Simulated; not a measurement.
# SbZn, r2SCAN: a self-consistent calculation at fixed positions

Program: an electronic-structure code (development build), plane waves with its own PAW datasets. The system is an isolated atom, molecule or cluster in a periodic box.

## Input

Lengths are in Å, energies in eV and positions fractional. Keys for the starting density, mixing and convergence are left out.

```yaml
crystal:
  lattice:
    - [10.396556, 0.0, 0.0]
    - [0.0, 10.640699, 0.0]
    - [0.0, 0.0, 11.092099]
  atoms:
    - { symbol: Sb, position: [0.322036, 0.008422, 0.673778] }
    - { symbol: Zn, position: [0.476166, 0.912189, 0.444876] }
kpoints:
  mp_grid: { grid: [1, 1, 1], shift: [0.0, 0.0, 0.0] }
magnetization:
  spin_polarized: false
scf:
  occupations: { method: fermi_dirac }
  lower_state_search: "off"
hamiltonian:
  pseudopotentials: { kind: paw }
  xc: r2scan
basis:
  ecutwfc: 500
```

## Result

- Free energy: -9819.8427 eV per cell, -4909.9214 eV per atom (its zero depends on the PAW datasets)
- Energy extrapolated to zero smearing: -9819.6531 eV per cell
- Valence electrons: 27
- k-points at the start of the run: 1
- Spin: not polarised

Electrons near each atom are the smooth valence density's integral over a sphere (radii in Å: Sb 1.40, Zn 1.40). The spheres may overlap, only waves up to 11 Å⁻¹ are summed, and the values aren't ionic charges.

| Atom | Electrons |
|---|---|
| Sb 1 | 12.81 |
| Zn 2 | 10.77 |

Long-wave Fourier components of the smooth valence density, as its integral over the cell times exp(-iG·r), in electrons:

| h k l | d, Å | Re | Im |
|---|---|---|---|
| 0 0 1 | 11.092 | -17.5 | 8.88 |
| 0 1 0 | 10.641 | 24.0 | 5.26 |
| 1 0 0 | 10.397 | -17.6 | -14.5 |
| 0 1 1 | 7.679 | -12.6 | 3.75 |
| 0 1 -1 | 7.679 | -17.8 | -14.0 |
| 1 0 1 | 7.585 | 23.3 | 5.64 |
| 1 0 -1 | 7.585 | 2.78 | 8.86 |
| 1 1 0 | 7.436 | -15.0 | -18.9 |
| 1 -1 0 | 7.436 | -15.5 | -8.14 |
| 1 1 1 | 6.177 | 18.3 | 8.99 |
| 1 1 -1 | 6.177 | 2.96 | 14.5 |
| 1 -1 1 | 6.177 | 23.5 | 0.42 |
| 1 -1 -1 | 6.177 | -0.35 | 2.78 |
| 0 0 2 | 5.546 | 0.95 | -3.59 |

This state isn't known to be the ground state.
